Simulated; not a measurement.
# CaCN2, PBE: a self-consistent calculation at fixed positions

Program: an electronic-structure code (development build), plane waves with its own PAW datasets. The cell is strained, with displaced atoms. It was generated, and needn't be a real material.

## Input

Lengths are in Å, energies in eV and positions fractional. Keys for the starting density, mixing and convergence are left out.

```yaml
crystal:
  lattice:
    - [-0.007256, -1.93679, 3.079308]
    - [1.273586, -1.5045, -3.101856]
    - [4.02024, 1.504871, 3.089693]
  atoms:
    - { symbol: Ca, position: [0.994584, 0.003098, 0.003829] }
    - { symbol: C, position: [0.500486, 0.501992, 0.492731] }
    - { symbol: "N", position: [0.580608, 0.415362, 0.232722] }
    - { symbol: "N", position: [0.372492, 0.544275, 0.773352] }
kpoints:
  mp_grid: { grid: [6, 6, 4], shift: [0.0, 0.5, 0.0] }
magnetization:
  spin_polarized: false
scf:
  occupations: { method: fermi_dirac }
  lower_state_search: "off"
hamiltonian:
  pseudopotentials: { kind: paw }
  xc: pbe
basis:
  ecutwfc: 420
```

## Result

- Free energy: -2838.5621 eV per cell, -709.6405 eV per atom (its zero depends on the PAW datasets)
- Energy extrapolated to zero smearing: -2838.5621 eV per cell
- Valence electrons: 24
- k-points at the start of the run: 72
- Spin: not polarised

Electrons near each atom are the smooth valence density's integral over a sphere (radii in Å: Ca 1.40, C 1.06, N 1.02). The spheres may overlap, only waves up to 11 Å⁻¹ are summed, and the values aren't ionic charges.

| Atom | Electrons |
|---|---|
| Ca 1 | 8.65 |
| C 2 | 4.69 |
| N 3 | 5.29 |
| N 4 | 5.08 |

Long-wave Fourier components of the smooth valence density, as the integral over the cell of the density times exp(-iG·r), in electrons:

| h k l | d, Å | Re | Im |
|---|---|---|---|
| 0 0 1 | 4.853 | 5.76 | -0.29 |
| 0 1 0 | 3.113 | -2.92 | -0.93 |
| 1 -1 1 | 3.090 | -2.11 | 0.03 |
| 1 0 0 | 3.087 | -1.99 | -0.61 |
| 0 1 -1 | 2.924 | 9.40 | 0.18 |
| 1 -1 0 | 2.903 | 10.8 | 0.36 |
| 1 0 1 | 2.892 | 10.9 | 0.60 |
| 0 0 2 | 2.427 | 0.78 | 0.15 |
| 0 1 1 | 2.396 | 3.35 | -0.40 |
| 1 0 -1 | 2.389 | 2.29 | -0.47 |
| 1 -1 2 | 2.386 | 2.29 | 0.27 |
| 0 1 -2 | 2.153 | 7.38 | 1.07 |
| 1 -1 -1 | 2.144 | 7.09 | 0.58 |
| 1 0 2 | 2.136 | 7.02 | 0.25 |

This state isn't known to be the ground state.
